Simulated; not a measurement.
# LaCoO2N, r2SCAN: a self-consistent calculation at fixed positions

Program: an electronic-structure code (development build), plane waves with its own PAW datasets. The cell is a crystal's, with a point defect. It was generated, and needn't be a real material.

## Input

Lengths are in Å, energies in eV and positions fractional. Keys for the starting density, mixing and convergence are left out.

```yaml
crystal:
  lattice:
    - [3.916103, -0.005662, -0.009598]
    - [-0.005662, 3.903688, -0.007537]
    - [-0.009598, -0.007537, 3.899541]
  atoms:
    - { symbol: La, position: [0.001747, 0.996152, 0.00456], spin: 0.0 }
    - { symbol: Co, position: [0.508245, 0.496129, 0.482356], spin: 3.0 }
    - { symbol: O, position: [0.507306, 0.5054, 0.989705], spin: 0.0 }
    - { symbol: "N", position: [0.002144, 0.492675, 0.500104], spin: 0.0 }
    - { symbol: O, position: [0.50888, 0.015086, 0.506987], spin: 0.0 }
kpoints:
  mp_grid: { grid: [5, 5, 5], shift: [0.0, 0.0, 0.0] }
magnetization:
  spin_polarized: true
scf:
  occupations: { method: cold, width: 0.0684 }
hamiltonian:
  pseudopotentials: { kind: paw }
  xc: r2scan
basis:
  ecutwfc: 500
```

## Result

- Free energy: -12921.2761 eV per cell, -2584.2552 eV per atom (its zero depends on the PAW datasets)
- Energy extrapolated to zero smearing: -12921.2758 eV per cell
- Valence electrons: 45
- k-points at the start of the run: 63
- Spin: collinear
- Total spin moment of the cell: about 2.1 μB

Electrons near each atom are the smooth valence density's integral over a sphere (radii in Å: La 1.40, Co 1.39, O 0.95, N 1.02). The spheres may overlap, only waves up to 11 Å⁻¹ are summed, and the values aren't ionic charges. The spin moments are the program's own, from other spheres that don't overlap.

| Atom | Electrons | Spin moment, μB |
|---|---|---|
| La 1 | 8.07 | 0.02 |
| Co 2 | 17.52 | 1.59 |
| O 3 | 5.69 | -0.04 |
| N 4 | 4.78 | 0.34 |
| O 5 | 5.70 | -0.04 |

Long-wave Fourier components of the smooth valence density, as its integral over the cell times exp(-iG·r), in electrons:

| h k l | d, Å | Re | Im |
|---|---|---|---|
| 1 0 0 | 3.916 | -14.2 | 1.13 |
| 0 1 0 | 3.904 | -12.2 | -0.69 |
| 0 0 1 | 3.900 | -12.1 | -1.14 |
| 1 0 -1 | 2.770 | 12.0 | -1.41 |
| 1 -1 0 | 2.769 | 12.1 | -1.06 |
| 0 1 -1 | 2.764 | 9.93 | -0.07 |
| 1 1 0 | 2.761 | 12.1 | -0.08 |
| 1 0 1 | 2.756 | 12.0 | 0.11 |
| 0 1 1 | 2.753 | 9.86 | 2.20 |
| 1 1 -1 | 2.260 | 1.29 | 0.74 |
| 1 -1 -1 | 2.258 | 1.38 | 1.83 |
| 1 -1 1 | 2.257 | 1.23 | -0.48 |
| 1 1 1 | 2.247 | 1.14 | -1.57 |
| 2 0 0 | 1.958 | 18.3 | -1.64 |

This state isn't known to be the ground state.
